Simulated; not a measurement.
# Lu4In4Si4, LDA: a self-consistent calculation at fixed positions

Program: an electronic-structure code (development build), plane waves with its own PAW datasets. The cell is a known structure type with other elements put in, then strained and with its atoms displaced. It was generated, and needn't be a real material.

## Input

Lengths are in Å, energies in eV and positions fractional. Keys for the starting density, mixing and convergence are left out.

```yaml
crystal:
  lattice:
    - [7.042061, 0.113722, 0.08264]
    - [0.068059, 4.245142, 0.1118]
    - [0.101543, 0.229542, 8.472965]
  atoms:
    - { symbol: Lu, position: [0.0522, 0.260866, 0.833994] }
    - { symbol: Lu, position: [0.428615, 0.749164, 0.325287] }
    - { symbol: Lu, position: [0.524133, 0.254181, 0.671596] }
    - { symbol: Lu, position: [0.964882, 0.792358, 0.160308] }
    - { symbol: In, position: [0.146488, 0.225711, 0.450312] }
    - { symbol: In, position: [0.373492, 0.769704, 0.929842] }
    - { symbol: In, position: [0.63216, 0.215231, 0.066931] }
    - { symbol: In, position: [0.852657, 0.752062, 0.548769] }
    - { symbol: Si, position: [0.74116, 0.267095, 0.368891] }
    - { symbol: Si, position: [0.735829, 0.742243, 0.848175] }
    - { symbol: Si, position: [0.262599, 0.255061, 0.114907] }
    - { symbol: Si, position: [0.261887, 0.752515, 0.632372] }
kpoints:
  mp_grid: { grid: [3, 4, 2], shift: [0.5, 0.0, 0.5] }
magnetization:
  spin_polarized: false
scf:
  occupations: { method: fermi_dirac }
  lower_state_search: "off"
hamiltonian:
  pseudopotentials: { kind: paw }
  xc: lda
basis:
  ecutwfc: 420
```

## Result

- Free energy: -82238.7752 eV per cell, -6853.2313 eV per atom (its zero depends on the PAW datasets)
- Energy extrapolated to zero smearing: -82238.6655 eV per cell
- Valence electrons: 168
- k-points at the start of the run: 12
- Spin: not polarised

Electrons near each atom are the smooth valence density's integral over a sphere (radii in Å: Lu 1.40, In 1.40, Si 1.40). The spheres may overlap, only waves up to 11 Å⁻¹ are summed, and the values aren't ionic charges.

| Atom | Electrons |
|---|---|
| Lu 1 | 22.91 |
| Lu 2 | 22.94 |
| Lu 3 | 22.97 |
| Lu 4 | 22.87 |
| In 5 | 11.64 |
| In 6 | 11.74 |
| In 7 | 11.66 |
| In 8 | 11.62 |
| Si 9 | 3.26 |
| Si 10 | 3.31 |
| Si 11 | 3.38 |
| Si 12 | 3.42 |

Long-wave Fourier components of the smooth valence density, as its integral over the cell times exp(-iG·r), in electrons:

| h k l | d, Å | Re | Im |
|---|---|---|---|
| 0 0 1 | 8.462 | 1.43 | 0.93 |
| 1 0 0 | 7.038 | -2.16 | -8.58 |
| 1 0 1 | 5.472 | 15.2 | -0.51 |
| 1 0 -1 | 5.352 | 15.1 | 3.59 |
| 0 1 0 | 4.239 | 7.82 | -0.40 |
| 0 0 2 | 4.231 | -14.3 | -0.89 |
| 0 1 1 | 3.873 | 52.5 | -6.28 |
| 0 1 -1 | 3.712 | -44.4 | 6.54 |
| 1 1 0 | 3.682 | 2.69 | 2.15 |
| 1 0 2 | 3.663 | 33.8 | 4.61 |
| 1 0 -2 | 3.591 | -24.8 | 3.65 |
| 1 -1 0 | 3.582 | 3.40 | -0.33 |
| 2 0 0 | 3.519 | 49.1 | 5.65 |
| 1 1 1 | 3.450 | 10.7 | -9.90 |

This state isn't known to be the ground state.
